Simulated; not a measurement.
# Co2Se2, PBE: a self-consistent calculation at fixed positions

Program: an electronic-structure code (development build), plane waves with its own PAW datasets. The cell is a known structure type with other elements put in, at an estimated volume. It was generated, and needn't be a real material.

## Input

Lengths are in Å, energies in eV and positions fractional. Keys for the starting density, mixing and convergence are left out.

```yaml
crystal:
  lattice:
    - [1.937395, 3.355667, 0.0]
    - [-1.937395, 3.355667, 0.0]
    - [0.0, 0.0, 6.323701]
  symmetry: { detect: false, time_reversal: true }
  atoms:
    - { symbol: Co, position: [0.66667, 0.66666, 0.0], spin: 3.0 }
    - { symbol: Co, position: [0.33334, 0.33333, 0.5], spin: 3.0 }
    - { symbol: Se, position: [0.66667, 0.66666, 0.375] }
    - { symbol: Se, position: [0.33334, 0.33333, 0.875] }
kpoints:
  mp_grid: { grid: [5, 5, 3], shift: [0.0, 0.0, 0.0] }
magnetization:
  spin_polarized: true
  magnetic_field: 2.66
scf:
  occupations: { method: fermi_dirac }
  lower_state_search: standard
hamiltonian:
  pseudopotentials: { kind: paw }
  xc: pbe
basis:
  ecutwfc: 420
```

## Result

- Free energy: -21190.6566 eV per cell, -5297.6642 eV per atom (its zero depends on the PAW datasets)
- Energy extrapolated to zero smearing: -21190.5906 eV per cell
- Valence electrons: 66
- k-points at the start of the run: 38
- Spin: collinear
- Total spin moment of the cell: about 0.0 μB

Electrons near each atom are the smooth valence density's integral over a sphere (radii in Å: Co 1.39, Se 1.40). The spheres may overlap, only waves up to 11 Å⁻¹ are summed, and the values aren't ionic charges. The spin moments are the program's own, from other spheres that don't overlap.

| Atom | Electrons | Spin moment, μB |
|---|---|---|
| Co 1 | 16.55 | -1.57 |
| Co 2 | 16.55 | 1.57 |
| Se 3 | 15.16 | 0.02 |
| Se 4 | 15.16 | -0.02 |

Long-wave Fourier components of the smooth valence density, as the integral over the cell of the density times exp(-iG·r), in electrons:

| h k l | d, Å | Re | Im |
|---|---|---|---|
| 1 1 0 | 3.356 | -24.8 | 0.00 |
| 0 1 0 | 3.356 | -24.8 | 0.00 |
| 1 0 0 | 3.356 | -24.8 | 0.00 |
| 0 0 2 | 3.162 | 25.7 | 22.4 |
| 1 1 1 | 2.964 | -13.2 | -8.40 |
| 1 1 -1 | 2.964 | 13.2 | -8.40 |
| 0 1 1 | 2.964 | 13.2 | 8.40 |
| 0 1 -1 | 2.964 | -13.2 | 8.40 |
| 1 0 1 | 2.964 | 13.2 | 8.40 |
| 1 0 -1 | 2.964 | -13.2 | 8.40 |
| 1 1 2 | 2.301 | -10.7 | -8.85 |
| 1 1 -2 | 2.301 | -10.7 | 8.85 |
| 0 1 2 | 2.301 | -10.7 | -8.85 |
| 0 1 -2 | 2.301 | -10.7 | 8.85 |

This state isn't known to be the ground state.
